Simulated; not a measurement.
# Hg3Sb2S8K2, r2SCAN: a self-consistent calculation at fixed positions

Program: an electronic-structure code (development build), plane waves with its own PAW datasets. The cell is a known structure type with other elements put in, then strained and with its atoms displaced. It was generated, and needn't be a real material.

## Input

Lengths are in Å, energies in eV and positions fractional. Keys for the starting density, mixing and convergence are left out.

```yaml
crystal:
  lattice:
    - [5.042209, 4.334896, 0.039327]
    - [4.88276, -4.151913, 0.059857]
    - [0.708563, 0.038552, -9.889621]
  atoms:
    - { symbol: Hg, position: [0.62794, 0.332132, 0.487936] }
    - { symbol: Hg, position: [0.148457, 0.843509, 0.491677] }
    - { symbol: Hg, position: [0.431719, 0.573018, 0.985725] }
    - { symbol: Sb, position: [0.074337, 0.458267, 0.298423] }
    - { symbol: Sb, position: [0.558695, 0.906544, 0.723154] }
    - { symbol: S, position: [0.224969, 0.238266, 0.445019] }
    - { symbol: S, position: [0.739827, 0.805289, 0.535743] }
    - { symbol: S, position: [0.256746, 0.251703, 0.076363] }
    - { symbol: S, position: [0.726135, 0.776636, 0.925605] }
    - { symbol: S, position: [0.774672, 0.418501, 0.248097] }
    - { symbol: S, position: [0.612198, 0.209685, 0.752794] }
    - { symbol: S, position: [0.151243, 0.791515, 0.252991] }
    - { symbol: S, position: [0.245107, 0.808822, 0.733311] }
    - { symbol: K, position: [0.627039, 0.912256, 0.246671] }
    - { symbol: K, position: [0.073129, 0.342479, 0.782775] }
kpoints:
  mp_grid: { grid: [3, 3, 2], shift: [0.0, 0.5, 0.5] }
magnetization:
  spin_polarized: false
scf:
  occupations: { method: fermi_dirac }
  lower_state_search: "off"
hamiltonian:
  pseudopotentials: { kind: paw }
  xc: r2scan
basis:
  ecutwfc: 500
```

## Result

- Free energy: -64815.4883 eV per cell, -4321.0326 eV per atom (its zero depends on the PAW datasets)
- Energy extrapolated to zero smearing: -64815.3883 eV per cell
- Valence electrons: 156
- k-points at the start of the run: 9
- Spin: not polarised

Electrons near each atom are the smooth valence density's integral over a sphere (radii in Å: Hg 1.40, Sb 1.40, S 1.32, K 1.40). The spheres may overlap, only waves up to 11 Å⁻¹ are summed, and the values aren't ionic charges.

| Atom | Electrons |
|---|---|
| Hg 1 | 18.55 |
| Hg 2 | 18.65 |
| Hg 3 | 18.50 |
| Sb 4 | 13.59 |
| Sb 5 | 13.73 |
| S 6 | 5.51 |
| S 7 | 5.44 |
| S 8 | 5.14 |
| S 9 | 5.28 |
| S 10 | 5.52 |
| S 11 | 5.61 |
| S 12 | 5.40 |
| S 13 | 5.41 |
| K 14 | 7.83 |
| K 15 | 7.80 |

Long-wave Fourier components of the smooth valence density, as the integral over the cell of the density times exp(-iG·r), in electrons:

| h k l | d, Å | Re | Im |
|---|---|---|---|
| 0 0 1 | 9.896 | -24.9 | -1.24 |
| 1 0 0 | 6.562 | -17.6 | -8.80 |
| 0 1 0 | 6.328 | -11.4 | 10.3 |
| 1 0 1 | 5.585 | -20.3 | -24.0 |
| 0 1 1 | 5.418 | -22.1 | 22.7 |
| 1 0 -1 | 5.360 | -10.1 | 13.8 |
| 0 1 -1 | 5.248 | -10.8 | -10.1 |
| 1 1 0 | 4.951 | 7.54 | 3.02 |
| 0 0 2 | 4.948 | 10.1 | 12.6 |
| 1 1 1 | 4.540 | -7.44 | -5.07 |
| 1 1 -1 | 4.323 | -16.0 | -6.76 |
| 1 -1 0 | 4.241 | -13.0 | 4.55 |
| 1 0 2 | 4.039 | -11.1 | 0.22 |
| 0 1 2 | 3.966 | -9.00 | -9.95 |

This state isn't known to be the ground state.
